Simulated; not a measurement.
# Bi2Li2F8, r2SCAN: a self-consistent calculation at fixed positions

Program: an electronic-structure code (development build), plane waves with its own PAW datasets. The cell is strained, with displaced atoms. It was generated, and needn't be a real material.

## Input

Lengths are in Å, energies in eV and positions fractional. Keys for the starting density, mixing and convergence are left out.

```yaml
crystal:
  lattice:
    - [-0.031967, 5.306591, 0.018836]
    - [5.276499, -0.031967, -0.003598]
    - [2.626107, 2.617203, -5.621109]
  atoms:
    - { symbol: Bi, position: [0.008458, 0.007441, 0.997885] }
    - { symbol: Bi, position: [0.756204, 0.275, 0.488977] }
    - { symbol: Li, position: [0.487144, 0.494212, 0.007779] }
    - { symbol: Li, position: [0.250645, 0.758936, 0.501411] }
    - { symbol: F, position: [0.335632, 0.418195, 0.651716] }
    - { symbol: F, position: [0.146187, 0.277578, 0.144556] }
    - { symbol: F, position: [0.011525, 0.95672, 0.666839] }
    - { symbol: F, position: [0.676324, 0.563159, 0.169109] }
    - { symbol: F, position: [0.434837, 0.85884, 0.839732] }
    - { symbol: F, position: [0.600649, 0.96819, 0.350501] }
    - { symbol: F, position: [0.730045, 0.303936, 0.855787] }
    - { symbol: F, position: [0.051793, 0.667303, 0.335706] }
kpoints:
  mp_grid: { grid: [4, 4, 3], shift: [0.0, 0.0, 0.0] }
magnetization:
  spin_polarized: false
scf:
  occupations: { method: fermi_dirac }
  lower_state_search: "off"
hamiltonian:
  pseudopotentials: { kind: paw }
  xc: r2scan
basis:
  ecutwfc: 500
```

## Result

- Free energy: -31720.5673 eV per cell, -2643.3806 eV per atom (its zero depends on the PAW datasets)
- Energy extrapolated to zero smearing: -31720.5673 eV per cell
- Valence electrons: 92
- k-points at the start of the run: 26
- Spin: not polarised

Electrons near each atom are the smooth valence density's integral over a sphere (radii in Å: Bi 1.40, Li 1.40, F 0.96). The spheres may overlap, only waves up to 11 Å⁻¹ are summed, and the values aren't ionic charges.

| Atom | Electrons |
|---|---|
| Bi 1 | 12.42 |
| Bi 2 | 12.45 |
| Li 3 | 4.03 |
| Li 4 | 3.79 |
| F 5 | 6.73 |
| F 6 | 6.75 |
| F 7 | 6.73 |
| F 8 | 6.74 |
| F 9 | 6.73 |
| F 10 | 6.73 |
| F 11 | 6.73 |
| F 12 | 6.76 |

Long-wave Fourier components of the smooth valence density, as the integral over the cell of the density times exp(-iG·r), in electrons:

| h k l | d, Å | Re | Im |
|---|---|---|---|
| 0 0 1 | 5.629 | 0.52 | -0.79 |
| 1 0 0 | 4.813 | 7.34 | 8.18 |
| 1 0 1 | 4.787 | 9.38 | -9.02 |
| 0 1 1 | 4.780 | 9.40 | 8.14 |
| 0 1 0 | 4.775 | 5.68 | -8.59 |
| 1 -1 0 | 3.764 | 0.30 | 0.85 |
| 1 1 1 | 3.719 | 0.15 | 1.31 |
| 1 -1 -1 | 3.138 | 18.2 | -0.45 |
| 1 -1 1 | 3.120 | 16.8 | 1.27 |
| 1 1 0 | 3.109 | 18.5 | -2.47 |
| 1 1 2 | 3.097 | 17.4 | -2.95 |
| 1 0 -1 | 3.074 | -2.05 | 0.84 |
| 0 1 2 | 3.060 | -2.43 | 0.41 |
| 0 1 -1 | 3.056 | -0.33 | -5.76 |

This state isn't known to be the ground state.
